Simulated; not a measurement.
# Ga2O4Cu2, LDA +U: a self-consistent calculation at fixed positions

Program: an electronic-structure code (development build), plane waves with its own PAW datasets. The cell is strained, with displaced atoms. It was generated, and needn't be a real material.

## Input

Lengths are in Å, energies in eV and positions fractional. Keys for the starting density, mixing and convergence are left out.

```yaml
crystal:
  lattice:
    - [0.769829, -2.969521, 0.094009]
    - [0.737086, 0.362184, -5.351966]
    - [5.363616, 1.34027, 2.688763]
  atoms:
    - { symbol: Ga, position: [0.944119, 0.479347, 0.500922] }
    - { symbol: Ga, position: [0.521671, 0.004305, 0.498147] }
    - { symbol: O, position: [0.016712, 0.141796, 0.324245] }
    - { symbol: O, position: [0.462563, 0.577014, 0.335879] }
    - { symbol: O, position: [0.01736, 0.881942, 0.689242] }
    - { symbol: O, position: [0.496024, 0.390412, 0.686815] }
    - { symbol: Cu, position: [0.035564, 0.966461, 0.994967] }
    - { symbol: Cu, position: [0.527696, 0.449196, 0.980619] }
kpoints:
  mp_grid: { grid: [6, 4, 3], shift: [0.5, 0.0, 0.5] }
magnetization:
  spin_polarized: true
scf:
  occupations: { method: fermi_dirac }
hamiltonian:
  pseudopotentials: { kind: paw }
  xc: lda
  hubbard:
    projectors: all-electron-ortho-atomic
    sites:
      - { species: Cu, l: d, u_eff: 5.27 }
      - { species: O, l: p, u_eff: 0.0 }
    v: [{ species: [Cu, O], l: [d, p], v: 1.49, r_cut: 2.09 }]
basis:
  ecutwfc: 420
```

## Result

- Free energy: -22744.1921 eV per cell, -2843.0240 eV per atom (its zero depends on the PAW datasets)
- Energy extrapolated to zero smearing: -22744.1918 eV per cell
- Valence electrons: 88
- k-points at the start of the run: 36
- Spin: collinear, with every site's spin moment under 0.01 μB

Electrons near each atom are the smooth valence density's integral over a sphere (radii in Å: Ga 1.40, O 0.95, Cu 1.40). The spheres may overlap, only waves up to 11 Å⁻¹ are summed, and the values aren't ionic charges.

| Atom | Electrons |
|---|---|
| Ga 1 | 12.99 |
| Ga 2 | 12.16 |
| O 3 | 5.67 |
| O 4 | 5.62 |
| O 5 | 5.64 |
| O 6 | 5.75 |
| Cu 7 | 18.86 |
| Cu 8 | 18.91 |

Long-wave Fourier components of the smooth valence density, as the integral over the cell of the density times exp(-iG·r), in electrons:

| h k l | d, Å | Re | Im |
|---|---|---|---|
| 0 0 1 | 5.867 | 2.40 | 3.19 |
| 0 1 0 | 5.159 | -1.06 | -5.01 |
| 0 1 -1 | 4.617 | 2.84 | 1.15 |
| 0 1 1 | 3.403 | 0.30 | -0.20 |
| 1 0 0 | 3.063 | -0.56 | 1.52 |
| 0 1 -2 | 2.957 | -0.83 | 1.26 |
| 0 0 2 | 2.933 | 35.3 | 5.75 |
| 1 0 1 | 2.719 | -0.22 | -5.22 |
| 1 0 -1 | 2.712 | 1.58 | -2.54 |
| 1 -1 0 | 2.703 | 20.0 | -13.3 |
| 0 2 -1 | 2.673 | 20.9 | 11.0 |
| 1 -1 1 | 2.618 | 46.5 | -9.59 |
| 0 2 0 | 2.579 | 41.9 | 15.9 |
| 1 1 0 | 2.570 | 23.5 | -0.07 |

This state isn't known to be the ground state.
